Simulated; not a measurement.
# K6Ga2F11Cl, a composed functional: a self-consistent calculation at fixed positions

Program: an electronic-structure code (development build), plane waves with its own PAW datasets. The cell is a crystal's, with a point defect. It was generated, and needn't be a real material.

## Input

Lengths are in Å, energies in eV and positions fractional. Keys for the starting density, mixing and convergence are left out.

```yaml
crystal:
  lattice:
    - [-4.359022, 8.731852, 4.09665]
    - [4.435913, -0.09663, 4.366801]
    - [4.470212, 4.486985, -0.130929]
  atoms:
    - { symbol: K, position: [0.123522, 0.356678, 0.267962] }
    - { symbol: K, position: [0.61103, 0.869533, 0.237114] }
    - { symbol: K, position: [0.382661, 0.112963, 0.757652] }
    - { symbol: K, position: [0.873626, 0.61283, 0.758669] }
    - { symbol: K, position: [0.996355, 0.00062, 0.012054] }
    - { symbol: K, position: [0.495114, 0.499686, 0.001706] }
    - { symbol: Ga, position: [0.253519, 0.752937, 0.500177] }
    - { symbol: Ga, position: [0.747757, 0.249342, 0.496837] }
    - { symbol: F, position: [0.347572, 0.64258, 0.286486] }
    - { symbol: F, position: [0.851938, 0.141997, 0.29624] }
    - { symbol: F, position: [0.142459, 0.853086, 0.296395] }
    - { symbol: F, position: [0.645398, 0.341934, 0.292238] }
    - { symbol: Cl, position: [0.148358, 0.874656, 0.702499] }
    - { symbol: F, position: [0.64319, 0.37176, 0.727441] }
    - { symbol: F, position: [0.363278, 0.649471, 0.703345] }
    - { symbol: F, position: [0.854681, 0.137408, 0.704989] }
    - { symbol: F, position: [0.15452, 0.439777, 0.700572] }
    - { symbol: F, position: [0.646153, 0.917617, 0.723406] }
    - { symbol: F, position: [0.350457, 0.062886, 0.295917] }
    - { symbol: F, position: [0.862087, 0.577265, 0.297273] }
kpoints:
  mp_grid: { grid: [2, 4, 4], shift: [0.0, 0.0, 0.0] }
magnetization:
  spin_polarized: false
scf:
  occupations: { method: fermi_dirac, width: 0.1085 }
  lower_state_search: "off"
hamiltonian:
  pseudopotentials: { kind: paw }
  xc: { exchange: { rpw86: 0.44, b88: 0.56 }, correlation: pbe }
total_charge: -1
basis:
  ecutwfc: 420
```

## Result

- Free energy: -26927.0321 eV per cell, -1346.3516 eV per atom (its zero depends on the PAW datasets)
- Energy extrapolated to zero smearing: -26927.0097 eV per cell
- Valence electrons: 165
- k-points at the start of the run: 20
- Spin: not polarised

Electrons near each atom are the smooth valence density's integral over a sphere (radii in Å: K 1.40, Ga 1.40, F 0.96, Cl 1.28). The spheres may overlap, only waves up to 11 Å⁻¹ are summed, and the values aren't ionic charges.

| Atom | Electrons |
|---|---|
| K 1 | 7.82 |
| K 2 | 7.80 |
| K 3 | 7.82 |
| K 4 | 7.82 |
| K 5 | 7.97 |
| K 6 | 7.96 |
| Ga 7 | 14.42 |
| Ga 8 | 13.47 |
| F 9 | 6.75 |
| F 10 | 6.76 |
| F 11 | 6.74 |
| F 12 | 6.74 |
| Cl 13 | 6.65 |
| F 14 | 6.71 |
| F 15 | 6.75 |
| F 16 | 6.73 |
| F 17 | 6.77 |
| F 18 | 6.73 |
| F 19 | 6.79 |
| F 20 | 6.72 |

Long-wave Fourier components of the smooth valence density, as its integral over the cell times exp(-iG·r), in electrons:

| h k l | d, Å | Re | Im |
|---|---|---|---|
| 1 0 0 | 9.931 | -1.51 | -0.36 |
| 1 0 1 | 5.465 | -3.75 | -0.15 |
| 0 1 0 | 5.356 | 0.76 | 0.32 |
| 0 1 1 | 5.336 | -0.16 | -1.31 |
| 0 0 1 | 5.227 | -27.6 | -1.40 |
| 1 -1 0 | 5.174 | -25.9 | 1.30 |
| 1 1 1 | 5.023 | -25.0 | -1.04 |
| 2 0 0 | 4.966 | -25.8 | 2.08 |
| 2 0 1 | 4.444 | 35.7 | -0.94 |
| 1 -1 -1 | 4.433 | 37.1 | -1.91 |
| 1 1 0 | 4.359 | 35.1 | -2.07 |
| 1 0 -1 | 4.082 | 0.33 | 4.40 |
| 2 -1 0 | 4.078 | 3.01 | -0.30 |
| 2 1 1 | 3.940 | 1.03 | -0.93 |

This state isn't known to be the ground state.
